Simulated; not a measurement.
# ErTl3C, r2SCAN: a self-consistent calculation at fixed positions

Program: an electronic-structure code (development build), plane waves with its own PAW datasets. The cell is a crystal's, with a point defect. It was generated, and needn't be a real material.

## Input

Lengths are in Å, energies in eV and positions fractional. Keys for the starting density, mixing and convergence are left out.

```yaml
crystal:
  lattice:
    - [4.763462, -0.039819, -0.066271]
    - [-0.039819, 4.939365, -0.051526]
    - [-0.066271, -0.051526, 4.85438]
  atoms:
    - { symbol: Er, position: [0.024198, 0.003159, 0.999187] }
    - { symbol: Tl, position: [0.022247, 0.515392, 0.498057] }
    - { symbol: Tl, position: [0.535143, 0.012469, 0.514184] }
    - { symbol: Tl, position: [0.506586, 0.511202, 0.014752] }
    - { symbol: C, position: [0.714475, 0.328358, 0.700848] }
kpoints:
  mp_grid: { grid: [4, 4, 4], shift: [0.0, 0.5, 0.0] }
magnetization:
  spin_polarized: false
scf:
  occupations: { method: fermi_dirac }
  lower_state_search: standard
hamiltonian:
  pseudopotentials: { kind: paw }
  xc: r2scan
basis:
  ecutwfc: 500
```

## Result

- Free energy: -46720.1365 eV per cell, -9344.0273 eV per atom (its zero depends on the PAW datasets)
- Energy extrapolated to zero smearing: -46719.9329 eV per cell
- Valence electrons: 65
- k-points at the start of the run: 32
- Spin: not polarised

Electrons near each atom are the smooth valence density's integral over a sphere (radii in Å: Er 1.40, Tl 1.40, C 1.06). The spheres may overlap, only waves up to 11 Å⁻¹ are summed, and the values aren't ionic charges.

| Atom | Electrons |
|---|---|
| Er 1 | 19.94 |
| Tl 2 | 11.53 |
| Tl 3 | 11.60 |
| Tl 4 | 11.51 |
| C 5 | 4.00 |

Long-wave Fourier components of the smooth valence density, as its integral over the cell times exp(-iG·r), in electrons:

| h k l | d, Å | Re | Im |
|---|---|---|---|
| 0 1 0 | 4.938 | 6.71 | -2.33 |
| 0 0 1 | 4.852 | 7.20 | 3.02 |
| 1 0 0 | 4.762 | 7.39 | 1.59 |
| 0 1 -1 | 3.499 | 5.80 | 0.34 |
| 1 -1 0 | 3.457 | 5.64 | -2.06 |
| 1 0 -1 | 3.447 | 10.5 | -2.96 |
| 0 1 1 | 3.425 | 10.8 | 1.16 |
| 1 1 0 | 3.399 | 10.8 | -0.17 |
| 1 0 1 | 3.352 | 5.02 | -3.84 |
| 1 1 -1 | 2.830 | 31.5 | -7.57 |
| 1 -1 -1 | 2.822 | 32.2 | 0.39 |
| 1 -1 1 | 2.808 | 34.7 | -4.94 |
| 1 1 1 | 2.740 | 31.3 | -4.95 |
| 0 2 0 | 2.469 | 27.6 | -1.56 |

This state isn't known to be the ground state.
